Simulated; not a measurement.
# BiY, PBE0: a self-consistent calculation at fixed positions

Program: an electronic-structure code (development build), plane waves with its own PAW datasets. The cell is a known structure type with other elements put in, then strained and with its atoms displaced. It was generated, and needn't be a real material.

## Input

Lengths are in Å, energies in eV and positions fractional. Keys for the starting density, mixing and convergence are left out.

```yaml
crystal:
  lattice:
    - [-0.013422, 3.057337, 3.042156]
    - [3.04996, -0.006703, 3.035437]
    - [3.045222, 3.04588, -0.001965]
  atoms:
    - { symbol: Bi, position: [0.506372, 0.498486, 0.509625] }
    - { symbol: "Y", position: [0.989526, 0.00409, 0.989624] }
kpoints:
  mp_grid: { grid: [3, 3, 3], shift: [0, 0, 0] }
magnetization:
  spin_polarized: false
scf:
  occupations: { method: gaussian, width: 0.0286 }
hamiltonian:
  pseudopotentials: { kind: paw }
  xc: pbe0
basis:
  ecutwfc: 420
```

## Result

The hybrid ran on the mesh above. Its free energy and density were then corrected to a 5×5×5 mesh, by adding the change that a PBE run showed between the two meshes.

- Free energy: -16250.0583 eV per cell, -8125.0291 eV per atom (its zero depends on the PAW datasets)
- Valence electrons: 26
- k-points at the start of the run: 14
- Spin: not polarised

Electrons near each atom are the smooth valence density's integral over a sphere (radii in Å: Bi 1.40, Y 1.40). The spheres may overlap, only waves up to 11 Å⁻¹ are summed, and the values aren't ionic charges.

| Atom | Electrons |
|---|---|
| Bi 1 | 13.19 |
| Y 2 | 8.86 |

Long-wave Fourier components of the smooth valence density, as the integral over the cell of the density times exp(-iG·r), in electrons:

| h k l | d, Å | Re | Im |
|---|---|---|---|
| 1 0 0 | 3.534 | -3.20 | 0.78 |
| 0 1 0 | 3.523 | -3.19 | -0.25 |
| 0 0 1 | 3.516 | -3.18 | 0.97 |
| 1 1 1 | 3.513 | -3.18 | 1.50 |
| 1 0 1 | 3.055 | 13.3 | -0.12 |
| 0 1 1 | 3.054 | 13.3 | -0.21 |
| 1 1 0 | 3.040 | 13.3 | -0.03 |
| 1 -1 0 | 2.166 | 8.25 | 0.06 |
| 1 0 -1 | 2.158 | 8.23 | 0.10 |
| 2 1 1 | 2.156 | 8.13 | -0.10 |
| 1 1 2 | 2.154 | 8.08 | -0.19 |
| 0 1 -1 | 2.153 | 8.16 | 0.05 |
| 1 2 1 | 2.151 | 8.15 | -0.14 |
| 1 -1 -1 | 1.846 | -1.20 | 0.04 |

This state isn't known to be the ground state.
